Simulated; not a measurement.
# NaF6P, PBE: a self-consistent calculation at fixed positions

Program: an electronic-structure code (development build), plane waves with its own PAW datasets. The cell matches entry 1521416 of the Crystallography Open Database, at 1.029 times its volume per atom.

## Input

Lengths are in Å, energies in eV and positions fractional. Keys for the starting density, mixing and convergence are left out.

```yaml
crystal:
  lattice:
    - [0.0, 3.843173, 3.843173]
    - [3.843173, 0.0, 3.843173]
    - [3.843173, 3.843173, 0.0]
  atoms:
    - { symbol: Na, position: [0.5, 0.5, 0.5] }
    - { symbol: F, position: [0.7971, 0.2029, 0.2029] }
    - { symbol: F, position: [0.2029, 0.7971, 0.2029] }
    - { symbol: F, position: [0.2029, 0.7971, 0.7971] }
    - { symbol: F, position: [0.7971, 0.2029, 0.7971] }
    - { symbol: F, position: [0.2029, 0.2029, 0.7971] }
    - { symbol: F, position: [0.7971, 0.7971, 0.2029] }
    - { symbol: P, position: [0.0, 0.0, 0.0] }
kpoints:
  mp_grid: { grid: [4, 4, 4], shift: [0.0, 0.0, 0.0] }
magnetization:
  spin_polarized: false
scf:
  occupations: { method: fermi_dirac }
  lower_state_search: "off"
hamiltonian:
  pseudopotentials: { kind: paw }
  xc: pbe
basis:
  ecutwfc: 420
```

## Result

- Free energy: -7096.7784 eV per cell, -887.0973 eV per atom (its zero depends on the PAW datasets)
- Energy extrapolated to zero smearing: -7096.7784 eV per cell
- Valence electrons: 56
- k-points at the start of the run: 8
- Spin: not polarised

Electrons near each atom are the smooth valence density's integral over a sphere (radii in Å: Na 1.40, F 0.96, P 1.39). The spheres may overlap, only waves up to 11 Å⁻¹ are summed, and the values aren't ionic charges.

| Atom | Electrons |
|---|---|
| Na 1 | 8.34 |
| F 2 | 6.90 |
| F 3 | 6.90 |
| F 4 | 6.90 |
| F 5 | 6.90 |
| F 6 | 6.90 |
| F 7 | 6.90 |
| P 8 | 12.88 |

Long-wave Fourier components of the smooth valence density, as its integral over the cell times exp(-iG·r), in electrons:

| h k l | d, Å | Re | Im |
|---|---|---|---|
| 0 0 1 | 4.438 | 6.16 | 0.00 |
| 0 1 0 | 4.438 | 6.16 | 0.00 |
| 1 0 0 | 4.438 | 6.16 | 0.00 |
| 1 1 1 | 4.438 | 6.16 | 0.00 |
| 0 1 1 | 3.843 | 23.6 | 0.00 |
| 1 0 1 | 3.843 | 23.6 | 0.00 |
| 1 1 0 | 3.843 | 23.6 | 0.00 |
| 0 1 -1 | 2.717 | 0.66 | 0.00 |
| 1 0 -1 | 2.717 | 0.66 | 0.00 |
| 1 1 2 | 2.717 | 0.66 | 0.00 |
| 1 2 1 | 2.717 | 0.66 | 0.00 |
| 1 -1 0 | 2.717 | 0.66 | 0.00 |
| 2 1 1 | 2.717 | 0.66 | 0.00 |
| 0 1 2 | 2.317 | -6.98 | 0.00 |

This state isn't known to be the ground state.
